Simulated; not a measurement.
# RhO2, a composed functional: a self-consistent calculation at fixed positions

Program: an electronic-structure code (development build), plane waves with its own PAW datasets. The system is an isolated atom, molecule or cluster in a periodic box.

## Input

Lengths are in Å, energies in eV and positions fractional. Keys for the starting density, mixing and convergence are left out.

```yaml
crystal:
  lattice:
    - [13.579249, 0.0, 0.0]
    - [0.0, 13.579249, 0.0]
    - [0.0, 0.0, 13.579249]
  atoms:
    - { symbol: Rh, position: [0.5, 0.5, 0.5] }
    - { symbol: O, position: [0.5, 0.5, 0.62259358] }
    - { symbol: O, position: [0.5, 0.5, 0.37740642] }
kpoints:
  mp_grid: { grid: [1, 1, 1], shift: [0, 0, 0] }
magnetization:
  spin_polarized: false
scf:
  occupations: { method: gaussian, width: 0.0391 }
hamiltonian:
  pseudopotentials: { kind: paw }
  xc:
    exchange: pbe
    correlation: pbe
    exx: { coeff: 0.198, omega: 0.305 }
total_charge: 1
basis:
  ecutwfc: 420
```

## Result

- Free energy: -7523.8627 eV per cell, -2507.9542 eV per atom (its zero depends on the PAW datasets)
- Valence electrons: 28
- k-points at the start of the run: 1
- Spin: not polarised

Electrons near each atom are the smooth valence density's integral over a sphere (radii in Å: Rh 1.40, O 0.95). The spheres may overlap, only waves up to 11 Å⁻¹ are summed, and the values aren't ionic charges.

| Atom | Electrons |
|---|---|
| Rh 1 | 17.18 |
| O 2 | 5.57 |
| O 3 | 5.57 |

Long-wave Fourier components of the smooth valence density, as its integral over the cell times exp(-iG·r), in electrons:

| h k l | d, Å | Re | Im |
|---|---|---|---|
| 0 0 1 | 13.579 | -24.1 | 0.00 |
| 0 1 0 | 13.579 | -27.5 | 0.00 |
| 1 0 0 | 13.579 | -27.5 | 0.00 |
| 0 1 1 | 9.602 | 23.6 | 0.00 |
| 0 1 -1 | 9.602 | 23.6 | 0.00 |
| 1 0 1 | 9.602 | 23.6 | 0.00 |
| 1 0 -1 | 9.602 | 23.6 | 0.00 |
| 1 1 0 | 9.602 | 26.9 | 0.00 |
| 1 -1 0 | 9.602 | 26.9 | 0.00 |
| 1 1 1 | 7.840 | -23.1 | 0.00 |
| 1 1 -1 | 7.840 | -23.1 | 0.00 |
| 1 -1 1 | 7.840 | -23.1 | 0.00 |
| 1 -1 -1 | 7.840 | -23.1 | 0.00 |
| 0 0 2 | 6.790 | 14.9 | 0.00 |

This state isn't known to be the ground state.
